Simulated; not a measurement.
# ZrSbNi2, r2SCAN: a self-consistent calculation at fixed positions

Program: an electronic-structure code (development build), plane waves with its own PAW datasets. The cell is a known structure type with other elements put in, at an estimated volume. It was generated, and needn't be a real material.

## Input

Lengths are in Å, energies in eV and positions fractional. Keys for the starting density, mixing and convergence are left out.

```yaml
crystal:
  lattice:
    - [0.0, 3.235906, 3.235906]
    - [3.235906, 0.0, 3.235906]
    - [3.235906, 3.235906, 0.0]
  atoms:
    - { symbol: Zr, position: [0.5, 0.5, 0.5] }
    - { symbol: Sb, position: [0.0, 0.0, 0.0] }
    - { symbol: Ni, position: [0.25, 0.25, 0.25] }
    - { symbol: Ni, position: [0.75, 0.75, 0.75] }
kpoints:
  mp_grid: { grid: [5, 5, 5], shift: [0.0, 0.0, 0.0] }
magnetization:
  spin_polarized: false
scf:
  occupations: { method: gaussian, width: 0.0441 }
  lower_state_search: "off"
hamiltonian:
  pseudopotentials: { kind: paw }
  xc: r2scan
basis:
  ecutwfc: 500
```

## Result

- Free energy: -22386.1300 eV per cell, -5596.5325 eV per atom (its zero depends on the PAW datasets)
- Energy extrapolated to zero smearing: -22386.1277 eV per cell
- Valence electrons: 63
- k-points at the start of the run: 10
- Spin: not polarised

Electrons near each atom are the smooth valence density's integral over a sphere (radii in Å: Zr 1.40, Sb 1.40, Ni 1.38). The spheres may overlap, only waves up to 11 Å⁻¹ are summed, and the values aren't ionic charges.

| Atom | Electrons |
|---|---|
| Zr 1 | 10.01 |
| Sb 2 | 13.17 |
| Ni 3 | 17.63 |
| Ni 4 | 17.63 |

Long-wave Fourier components of the smooth valence density, as the integral over the cell of the density times exp(-iG·r), in electrons:

| h k l | d, Å | Re | Im |
|---|---|---|---|
| 0 0 1 | 3.736 | 3.05 | 0.00 |
| 0 1 0 | 3.736 | 3.05 | 0.00 |
| 1 0 0 | 3.736 | 3.05 | 0.00 |
| 1 1 1 | 3.736 | 3.05 | 0.00 |
| 0 1 1 | 3.236 | -12.5 | 0.00 |
| 1 0 1 | 3.236 | -12.5 | 0.00 |
| 1 1 0 | 3.236 | -12.5 | 0.00 |
| 0 1 -1 | 2.288 | 34.1 | 0.00 |
| 1 0 -1 | 2.288 | 34.1 | 0.00 |
| 1 1 2 | 2.288 | 34.1 | 0.00 |
| 1 2 1 | 2.288 | 34.1 | 0.00 |
| 1 -1 0 | 2.288 | 34.1 | 0.00 |
| 2 1 1 | 2.288 | 34.1 | 0.00 |
| 0 1 2 | 1.951 | 2.69 | 0.00 |

This state isn't known to be the ground state. Spin polarisation was switched off, and a magnetic state may lie much lower.
